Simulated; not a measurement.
# Ba2Te2, PBE: a self-consistent calculation at fixed positions

Program: an electronic-structure code (development build), plane waves with its own PAW datasets. The cell is strained, with displaced atoms. It was generated, and needn't be a real material.

## Input

Lengths are in Å, energies in eV and positions fractional. Keys for the starting density, mixing and convergence are left out.

```yaml
crystal:
  lattice:
    - [-3.356578, 6.745022, 3.41057]
    - [3.334415, 0.002774, 3.382858]
    - [3.312483, 3.33811, 0.024706]
  atoms:
    - { symbol: Ba, position: [0.00582, 0.011825, 0.98744] }
    - { symbol: Ba, position: [0.497862, 0.488951, 0.997282] }
    - { symbol: Te, position: [0.247749, 0.749935, 0.490544] }
    - { symbol: Te, position: [0.758574, 0.269222, 0.500493] }
kpoints:
  mp_grid: { grid: [3, 5, 5], shift: [0.0, 0.5, 0.0] }
magnetization:
  spin_polarized: false
scf:
  occupations: { method: fermi_dirac }
  lower_state_search: "off"
hamiltonian:
  pseudopotentials: { kind: paw }
  xc: pbe
basis:
  ecutwfc: 420
```

## Result

- Free energy: -25865.7841 eV per cell, -6466.4460 eV per atom (its zero depends on the PAW datasets)
- Energy extrapolated to zero smearing: -25865.7841 eV per cell
- Valence electrons: 52
- k-points at the start of the run: 38
- Spin: not polarised

Electrons near each atom are the smooth valence density's integral over a sphere (radii in Å: Ba 1.40, Te 1.40). The spheres may overlap, only waves up to 11 Å⁻¹ are summed, and the values aren't ionic charges.

| Atom | Electrons |
|---|---|
| Ba 1 | 7.42 |
| Ba 2 | 7.40 |
| Te 3 | 14.28 |
| Te 4 | 14.26 |

Long-wave Fourier components of the smooth valence density, as its integral over the cell times exp(-iG·r), in electrons:

| h k l | d, Å | Re | Im |
|---|---|---|---|
| 1 0 0 | 7.791 | 1.01 | -0.42 |
| 0 1 0 | 4.060 | -1.43 | -0.67 |
| 1 0 1 | 4.021 | -1.54 | 0.05 |
| 0 1 1 | 4.020 | 2.19 | -0.50 |
| 2 0 0 | 3.896 | -12.9 | 0.68 |
| 1 1 1 | 3.878 | -12.8 | 1.53 |
| 1 -1 0 | 3.874 | -12.9 | -1.02 |
| 0 0 1 | 3.841 | -12.9 | -0.17 |
| 1 1 0 | 3.377 | 29.0 | -1.79 |
| 2 0 1 | 3.354 | 28.9 | -0.04 |
| 1 -1 -1 | 3.329 | 28.8 | -0.21 |
| 2 1 1 | 3.100 | -3.06 | -0.44 |
| 2 -1 0 | 3.079 | -0.13 | 0.16 |
| 1 0 -1 | 3.062 | -0.07 | -0.40 |

This state isn't known to be the ground state.
